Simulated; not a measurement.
# B2Br6Cl, a composed functional: a self-consistent calculation at fixed positions

Program: an electronic-structure code (development build), plane waves with its own PAW datasets. The cell is a crystal's, with a point defect. It was generated, and needn't be a real material.

## Input

Lengths are in Å, energies in eV and positions fractional. Keys for the starting density, mixing and convergence are left out.

```yaml
crystal:
  lattice:
    - [6.495033, -0.018417, 0.040605]
    - [-3.263467, 5.731487, 0.074904]
    - [0.043233, 0.117051, 6.846738]
  atoms:
    - { symbol: B, position: [0.324593, 0.661048, 0.25604] }
    - { symbol: B, position: [0.668863, 0.339871, 0.750322] }
    - { symbol: Br, position: [0.044631, 0.369425, 0.250118] }
    - { symbol: Br, position: [0.685658, 0.038803, 0.7563] }
    - { symbol: Br, position: [0.641809, 0.686809, 0.247604] }
    - { symbol: Br, position: [0.943096, 0.6343, 0.752372] }
    - { symbol: Br, position: [0.311456, 0.95627, 0.240108] }
    - { symbol: Br, position: [0.363017, 0.314101, 0.745545] }
    - { symbol: Cl, position: [0.983835, 0.066553, 0.980172] }
kpoints:
  mp_grid: { grid: [3, 3, 3], shift: [0.5, 0.5, 0.5] }
magnetization:
  spin_polarized: false
scf:
  occupations: { method: cold, width: 0.1377 }
  lower_state_search: "off"
hamiltonian:
  pseudopotentials: { kind: paw }
  xc: { exchange: r2scan, correlation: pbe }
basis:
  ecutwfc: 500
```

## Result

- Free energy: -18152.5461 eV per cell, -2016.9496 eV per atom (its zero depends on the PAW datasets)
- Energy extrapolated to zero smearing: -18152.5355 eV per cell
- Valence electrons: 55
- k-points at the start of the run: 14
- Spin: not polarised

Electrons near each atom are the smooth valence density's integral over a sphere (radii in Å: B 1.15, Br 1.40, Cl 1.28). The spheres may overlap, only waves up to 11 Å⁻¹ are summed, and the values aren't ionic charges.

| Atom | Electrons |
|---|---|
| B 1 | 2.90 |
| B 2 | 2.95 |
| Br 3 | 6.27 |
| Br 4 | 6.13 |
| Br 5 | 6.18 |
| Br 6 | 6.25 |
| Br 7 | 6.16 |
| Br 8 | 6.25 |
| Cl 9 | 6.26 |

Long-wave Fourier components of the smooth valence density, as its integral over the cell times exp(-iG·r), in electrons:

| h k l | d, Å | Re | Im |
|---|---|---|---|
| 0 0 1 | 6.843 | 6.59 | 0.66 |
| 0 1 0 | 5.720 | 1.78 | -2.02 |
| 1 -1 0 | 5.662 | 2.22 | 2.42 |
| 1 0 0 | 5.633 | 2.78 | 0.97 |
| 0 1 1 | 4.463 | 12.7 | -1.23 |
| 1 0 1 | 4.410 | -2.65 | 0.95 |
| 1 -1 -1 | 4.375 | -2.76 | 1.27 |
| 1 -1 1 | 4.351 | 10.8 | 3.43 |
| 0 1 -1 | 4.317 | -2.35 | -2.36 |
| 1 0 -1 | 4.292 | 12.4 | 0.33 |
| 0 0 2 | 3.422 | -19.7 | 0.81 |
| 1 -2 0 | 3.297 | -3.54 | 3.16 |
| 1 1 0 | 3.280 | -3.28 | -1.32 |
| 2 -1 0 | 3.247 | -3.55 | 2.60 |

This state isn't known to be the ground state.
